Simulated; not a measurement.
# Hg2Ag2V2O8, r2SCAN: a self-consistent calculation at fixed positions

Program: an electronic-structure code (development build), plane waves with its own PAW datasets. The cell is disordered. It was generated, and needn't be a real material.

## Input

Lengths are in Å, energies in eV and positions fractional. Keys for the starting density, mixing and convergence are left out.

```yaml
crystal:
  lattice:
    - [6.333181, -0.486725, -0.324051]
    - [-2.089781, 6.320568, -0.948749]
    - [0.034204, -0.61226, 5.401788]
  atoms:
    - { symbol: Hg, position: [0.207293, 0.074013, 0.958956] }
    - { symbol: Hg, position: [0.864982, 0.971074, 0.556456] }
    - { symbol: Ag, position: [0.752696, 0.744138, 0.95258] }
    - { symbol: Ag, position: [0.851771, 0.52689, 0.33385] }
    - { symbol: V, position: [0.302285, 0.730346, 0.135757] }
    - { symbol: V, position: [0.202581, 0.355151, 0.471279] }
    - { symbol: O, position: [0.591254, 0.382622, 0.622172] }
    - { symbol: O, position: [0.516461, 0.998829, 0.645264] }
    - { symbol: O, position: [0.48366, 0.149604, 0.308674] }
    - { symbol: O, position: [0.564407, 0.350182, 0.954463] }
    - { symbol: O, position: [0.53763, 0.667639, 0.464073] }
    - { symbol: O, position: [0.242068, 0.004474, 0.505767] }
    - { symbol: O, position: [0.84464, 0.281866, 0.858259] }
    - { symbol: O, position: [0.615775, 0.047667, 0.998994] }
kpoints:
  mp_grid: { grid: [3, 3, 4], shift: [0.5, 0.5, 0.5] }
magnetization:
  spin_polarized: false
scf:
  occupations: { method: fermi_dirac }
  lower_state_search: "off"
hamiltonian:
  pseudopotentials: { kind: paw }
  xc: r2scan
basis:
  ecutwfc: 500
```

## Result

- Free energy: -53210.4205 eV per cell, -3800.7443 eV per atom (its zero depends on the PAW datasets)
- Energy extrapolated to zero smearing: -53210.1623 eV per cell
- Valence electrons: 152
- k-points at the start of the run: 18
- Spin: not polarised

Electrons near each atom are the smooth valence density's integral over a sphere (radii in Å: Hg 1.40, Ag 1.40, V 1.40, O 0.95). The spheres may overlap, only waves up to 11 Å⁻¹ are summed, and the values aren't ionic charges.

| Atom | Electrons |
|---|---|
| Hg 1 | 18.56 |
| Hg 2 | 18.61 |
| Ag 3 | 17.88 |
| Ag 4 | 17.86 |
| V 5 | 11.37 |
| V 6 | 11.43 |
| O 7 | 5.31 |
| O 8 | 5.30 |
| O 9 | 5.34 |
| O 10 | 5.35 |
| O 11 | 5.44 |
| O 12 | 5.40 |
| O 13 | 5.29 |
| O 14 | 5.30 |

Long-wave Fourier components of the smooth valence density, as its integral over the cell times exp(-iG·r), in electrons:

| h k l | d, Å | Re | Im |
|---|---|---|---|
| 0 1 0 | 5.983 | 15.7 | 2.28 |
| 1 0 0 | 5.837 | -0.69 | 14.7 |
| 1 -1 0 | 5.374 | 18.8 | -15.8 |
| 0 0 1 | 5.212 | -1.47 | -1.54 |
| 0 1 -1 | 4.630 | -0.62 | -12.7 |
| 1 0 -1 | 4.198 | 0.59 | -2.30 |
| 1 -1 1 | 3.992 | -9.28 | 3.66 |
| 1 0 1 | 3.638 | -16.6 | -4.72 |
| 1 1 0 | 3.537 | -15.9 | -12.0 |
| 1 -1 -1 | 3.533 | 4.88 | -29.3 |
| 0 1 1 | 3.474 | 16.2 | 27.5 |
| 1 1 -1 | 3.347 | 5.17 | -19.5 |
| 1 -2 0 | 3.231 | 21.7 | -1.44 |
| 2 -1 0 | 3.162 | 12.6 | 8.71 |

This state isn't known to be the ground state.
